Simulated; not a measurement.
# K2Nb2Se8Ag4, PBE: a self-consistent calculation at fixed positions

Program: an electronic-structure code (development build), plane waves with its own PAW datasets. The cell is strained, with displaced atoms. It was generated, and needn't be a real material.

## Input

Lengths are in Å, energies in eV and positions fractional. Keys for the starting density, mixing and convergence are left out.

```yaml
crystal:
  lattice:
    - [-7.533457, -0.015996, 0.177053]
    - [-0.130217, 0.153737, 5.762993]
    - [-0.045454, 9.664603, 3.138341]
  atoms:
    - { symbol: K, position: [0.755542, 0.461517, 0.361961] }
    - { symbol: K, position: [0.248261, 0.826369, 0.643532] }
    - { symbol: Nb, position: [0.734492, 0.007061, 0.77576] }
    - { symbol: Nb, position: [0.241317, 0.7767, 0.213314] }
    - { symbol: Se, position: [0.743315, 0.676807, 0.994321] }
    - { symbol: Se, position: [0.256229, 0.614803, 0.015344] }
    - { symbol: Ag, position: [0.746443, 0.474117, 0.781318] }
    - { symbol: Ag, position: [0.247028, 0.254931, 0.212179] }
    - { symbol: Se, position: [0.009404, 0.261858, 0.773425] }
    - { symbol: Se, position: [0.004465, 0.999855, 0.222732] }
    - { symbol: Se, position: [0.499511, 0.220936, 0.796426] }
    - { symbol: Se, position: [0.493973, 0.0216, 0.219445] }
    - { symbol: Ag, position: [0.989078, 0.918668, 0.006458] }
    - { symbol: Ag, position: [0.490921, 0.90389, 0.003309] }
    - { symbol: Se, position: [0.738775, 0.862368, 0.583386] }
    - { symbol: Se, position: [0.25436, 0.440379, 0.423202] }
kpoints:
  mp_grid: { grid: [3, 4, 2], shift: [0.5, 0.0, 0.0] }
magnetization:
  spin_polarized: false
scf:
  occupations: { method: fermi_dirac }
  lower_state_search: "off"
hamiltonian:
  pseudopotentials: { kind: paw }
  xc: pbe
basis:
  ecutwfc: 420
```

## Result

- Free energy: -86299.7729 eV per cell, -5393.7358 eV per atom (its zero depends on the PAW datasets)
- Energy extrapolated to zero smearing: -86299.7726 eV per cell
- Valence electrons: 248
- k-points at the start of the run: 14
- Spin: not polarised

Electrons near each atom are the smooth valence density's integral over a sphere (radii in Å: K 1.40, Nb 1.40, Se 1.40, Ag 1.40). The spheres may overlap, only waves up to 11 Å⁻¹ are summed, and the values aren't ionic charges.

| Atom | Electrons |
|---|---|
| K 1 | 7.79 |
| K 2 | 7.80 |
| Nb 3 | 11.91 |
| Nb 4 | 11.95 |
| Se 5 | 15.46 |
| Se 6 | 15.33 |
| Ag 7 | 18.47 |
| Ag 8 | 18.61 |
| Se 9 | 15.23 |
| Se 10 | 15.59 |
| Se 11 | 15.68 |
| Se 12 | 15.39 |
| Ag 13 | 18.44 |
| Ag 14 | 18.67 |
| Se 15 | 15.19 |
| Se 16 | 15.12 |

Long-wave Fourier components of the smooth valence density, as its integral over the cell times exp(-iG·r), in electrons:

| h k l | d, Å | Re | Im |
|---|---|---|---|
| 0 0 1 | 9.577 | 54.1 | -1.28 |
| 1 0 0 | 7.527 | -2.88 | -1.80 |
| 1 0 -1 | 5.936 | 55.8 | 1.25 |
| 1 0 1 | 5.901 | -60.7 | -3.90 |
| 0 1 1 | 5.592 | 31.3 | 8.69 |
| 0 1 0 | 5.429 | 28.4 | 10.3 |
| 0 0 2 | 4.789 | -26.0 | -4.74 |
| 1 1 1 | 4.585 | 11.7 | -6.65 |
| 1 1 0 | 4.502 | -17.8 | 7.30 |
| 1 -1 -1 | 4.399 | -4.67 | 1.43 |
| 0 1 2 | 4.392 | 16.9 | 32.5 |
| 1 -1 0 | 4.312 | 12.0 | 8.54 |
| 0 1 -1 | 4.164 | 11.5 | 35.3 |
| 1 0 -2 | 4.051 | 10.2 | 3.95 |

This state isn't known to be the ground state.
